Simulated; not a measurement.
# Ge4Se4, a composed functional: a self-consistent calculation at fixed positions

Program: an electronic-structure code (development build), plane waves with its own PAW datasets. The cell matches entry 9008783 of the Crystallography Open Database, at 1.000 times its volume per atom.

## Input

Lengths are in Å, energies in eV and positions fractional. Keys for the starting density, mixing and convergence are left out.

```yaml
crystal:
  lattice:
    - [4.399792, 0.0, 0.0]
    - [0.0, 10.819488, 0.0]
    - [0.0, 0.0, 3.849818]
  atoms:
    - { symbol: Ge, position: [0.111, 0.121, 0.25] }
    - { symbol: Ge, position: [0.889, 0.879, 0.75] }
    - { symbol: Ge, position: [0.611, 0.379, 0.75] }
    - { symbol: Ge, position: [0.389, 0.621, 0.25] }
    - { symbol: Se, position: [0.5, 0.854, 0.25] }
    - { symbol: Se, position: [0.5, 0.146, 0.75] }
    - { symbol: Se, position: [0.0, 0.646, 0.75] }
    - { symbol: Se, position: [0.0, 0.354, 0.25] }
kpoints:
  mp_grid: { grid: [4, 2, 5], shift: [0.0, 0.5, 0.0] }
magnetization:
  spin_polarized: false
scf:
  occupations: { method: methfessel_paxton, width: 0.1363 }
  lower_state_search: "off"
hamiltonian:
  pseudopotentials: { kind: paw }
  xc:
    exchange: { pbe: { weight: 1.0, kappa: 0.507, mu: 0.219 } }
    correlation: lda
basis:
  ecutwfc: 420
```

## Result

- Free energy: -39302.2177 eV per cell, -4912.7772 eV per atom (its zero depends on the PAW datasets)
- Energy extrapolated to zero smearing: -39302.2177 eV per cell
- Valence electrons: 120
- k-points at the start of the run: 9
- Spin: not polarised

Electrons near each atom are the smooth valence density's integral over a sphere (radii in Å: Ge 1.40, Se 1.40). The spheres may overlap, only waves up to 11 Å⁻¹ are summed, and the values aren't ionic charges.

| Atom | Electrons |
|---|---|
| Ge 1 | 12.68 |
| Ge 2 | 12.68 |
| Ge 3 | 12.68 |
| Ge 4 | 12.68 |
| Se 5 | 15.11 |
| Se 6 | 15.11 |
| Se 7 | 15.11 |
| Se 8 | 15.11 |

Long-wave Fourier components of the smooth valence density, as its integral over the cell times exp(-iG·r), in electrons:

| h k l | d, Å | Re | Im |
|---|---|---|---|
| 0 2 0 | 5.410 | -12.1 | 0.00 |
| 1 1 0 | 4.076 | -6.36 | 0.00 |
| 1 -1 0 | 4.076 | -6.36 | 0.00 |
| 1 2 0 | 3.413 | -26.3 | 0.00 |
| 1 -2 0 | 3.413 | 26.3 | 0.00 |
| 0 2 1 | 3.137 | 3.95 | 0.00 |
| 0 2 -1 | 3.137 | -3.95 | 0.00 |
| 1 0 1 | 2.897 | -24.2 | 0.00 |
| 1 0 -1 | 2.897 | 24.2 | 0.00 |
| 1 1 1 | 2.799 | -52.7 | 0.00 |
| 1 1 -1 | 2.799 | 52.7 | 0.00 |
| 1 -1 1 | 2.799 | 52.7 | 0.00 |
| 1 -1 -1 | 2.799 | -52.7 | 0.00 |
| 1 3 0 | 2.789 | 20.2 | 0.00 |

This state isn't known to be the ground state.
